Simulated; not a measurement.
# Ag2P2Eu2, a composed functional: a self-consistent calculation at fixed positions

Program: an electronic-structure code (development build), plane waves with its own PAW datasets. The cell is strained, with displaced atoms. It was generated, and needn't be a real material.

## Input

Lengths are in Å, energies in eV and positions fractional. Keys for the starting density, mixing and convergence are left out.

```yaml
crystal:
  lattice:
    - [2.220149, 3.836258, 0.06606]
    - [-2.228775, 3.841238, 0.143691]
    - [-0.142315, 0.222003, 7.83655]
  atoms:
    - { symbol: Ag, position: [0.336463, 0.33689, 0.754668], spin: 0.0 }
    - { symbol: Ag, position: [0.672459, 0.673758, 0.25092], spin: 0.0 }
    - { symbol: P, position: [0.325806, 0.331672, 0.243414], spin: 0.0 }
    - { symbol: P, position: [0.654042, 0.673422, 0.746232], spin: 0.0 }
    - { symbol: Eu, position: [0.009102, 0.988893, 0.993098], spin: 7.0 }
    - { symbol: Eu, position: [0.997586, 0.995604, 0.500202], spin: -7.0 }
kpoints:
  mp_grid: { grid: [5, 5, 3], shift: [0, 0, 0] }
magnetization:
  spin_polarized: true
scf:
  occupations: { method: fermi_dirac }
hamiltonian:
  pseudopotentials: { kind: paw }
  xc: { preset: r2scan0, exx: 0.302 }
basis:
  ecutwfc: 500
```

## Result

- Free energy: -34284.7575 eV per cell, -5714.1262 eV per atom (its zero depends on the PAW datasets)
- Energy extrapolated to zero smearing: -34284.7575 eV per cell
- Valence electrons: 82
- k-points at the start of the run: 38
- Spin: collinear
- Total spin moment of the cell: about 0.0 μB

Electrons near each atom are the smooth valence density's integral over a sphere (radii in Å: Ag 1.40, P 1.39, Eu 1.40). The spheres may overlap, only waves up to 11 Å⁻¹ are summed, and the values aren't ionic charges. The spin moments are the program's own, from other spheres that don't overlap.

| Atom | Electrons | Spin moment, μB |
|---|---|---|
| Ag 1 | 18.25 | 0.00 |
| Ag 2 | 18.24 | 0.00 |
| P 3 | 4.56 | 0.00 |
| P 4 | 4.58 | 0.00 |
| Eu 5 | 14.86 | 6.95 |
| Eu 6 | 14.85 | -6.95 |

Long-wave Fourier components of the smooth valence density, as its integral over the cell times exp(-iG·r), in electrons:

| h k l | d, Å | Re | Im |
|---|---|---|---|
| 0 0 1 | 7.824 | 0.49 | 0.67 |
| 0 0 2 | 3.912 | -11.5 | 1.67 |
| 0 1 0 | 3.848 | 6.35 | 1.68 |
| 1 0 0 | 3.846 | 6.08 | -0.27 |
| 1 1 0 | 3.834 | 5.42 | 1.44 |
| 0 1 1 | 3.536 | 19.8 | -0.35 |
| 1 1 1 | 3.521 | -19.8 | 2.42 |
| 1 0 -1 | 3.455 | -20.2 | -0.90 |
| 1 0 1 | 3.447 | 19.8 | -1.80 |
| 0 1 -1 | 3.376 | -20.0 | 0.15 |
| 1 1 -1 | 3.370 | 19.2 | -1.88 |
| 0 1 2 | 2.827 | 32.3 | 0.91 |
| 1 1 2 | 2.818 | 32.1 | 0.33 |
| 1 0 -2 | 2.746 | 30.7 | -1.07 |

This state isn't known to be the ground state.
